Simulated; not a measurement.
# Ti2Pr2Ge2, r2SCAN: a self-consistent calculation at fixed positions

Program: an electronic-structure code (development build), plane waves with its own PAW datasets. The cell is strained, with displaced atoms. It was generated, and needn't be a real material.

## Input

Lengths are in Å, energies in eV and positions fractional. Keys for the starting density, mixing and convergence are left out.

```yaml
crystal:
  lattice:
    - [4.065349, -0.035209, 0.079924]
    - [-0.035209, 4.102051, 0.065702]
    - [0.152821, 0.125627, 7.803274]
  atoms:
    - { symbol: Ti, position: [0.766049, 0.242042, 0.014382], spin: 1.0 }
    - { symbol: Ti, position: [0.214888, 0.808246, 0.014187], spin: 1.0 }
    - { symbol: Pr, position: [0.2937, 0.325346, 0.665654], spin: 2.0 }
    - { symbol: Pr, position: [0.722981, 0.717581, 0.34936], spin: 2.0 }
    - { symbol: Ge, position: [0.233195, 0.250215, 0.21408] }
    - { symbol: Ge, position: [0.757812, 0.754858, 0.775893] }
kpoints:
  mp_grid: { grid: [5, 5, 3], shift: [0.5, 0.5, 0.5] }
magnetization:
  spin_polarized: true
scf:
  occupations: { method: fermi_dirac }
hamiltonian:
  pseudopotentials: { kind: paw }
  xc: r2scan
basis:
  ecutwfc: 500
```

## Result

- Free energy: -27515.3804 eV per cell, -4585.8967 eV per atom (its zero depends on the PAW datasets)
- Energy extrapolated to zero smearing: -27515.2720 eV per cell
- Valence electrons: 78
- k-points at the start of the run: 38
- Spin: collinear
- Total spin moment of the cell: about 7.4 μB

Electrons near each atom are the smooth valence density's integral over a sphere (radii in Å: Ti 1.40, Pr 1.40, Ge 1.40). The spheres may overlap, only waves up to 11 Å⁻¹ are summed, and the values aren't ionic charges. The spin moments are the program's own, from other spheres that don't overlap.

| Atom | Electrons | Spin moment, μB |
|---|---|---|
| Ti 1 | 11.01 | 0.71 |
| Ti 2 | 11.00 | 0.70 |
| Pr 3 | 10.51 | 2.21 |
| Pr 4 | 10.51 | 2.30 |
| Ge 5 | 13.38 | -0.05 |
| Ge 6 | 13.24 | -0.07 |

Long-wave Fourier components of the smooth valence density, as its integral over the cell times exp(-iG·r), in electrons:

| h k l | d, Å | Re | Im |
|---|---|---|---|
| 0 0 1 | 7.796 | 14.8 | -1.23 |
| 0 1 0 | 4.100 | -1.26 | 0.15 |
| 1 0 0 | 4.062 | 1.14 | 0.43 |
| 0 0 2 | 3.898 | -9.69 | -3.88 |
| 0 1 1 | 3.679 | -4.04 | -3.74 |
| 1 0 1 | 3.663 | -4.70 | -2.68 |
| 0 1 -1 | 3.581 | 16.0 | -0.45 |
| 1 0 -1 | 3.546 | 14.1 | 0.40 |
| 1 -1 0 | 2.912 | 16.9 | -1.14 |
| 0 1 2 | 2.872 | -12.0 | 0.38 |
| 1 0 2 | 2.870 | -14.4 | 0.18 |
| 1 1 0 | 2.860 | -13.7 | 0.02 |
| 0 1 -2 | 2.780 | 19.6 | -0.85 |
| 1 0 -2 | 2.759 | 17.4 | 0.73 |

This state isn't known to be the ground state. An open f shell has many self-consistent states, and a run often ends in a higher one.
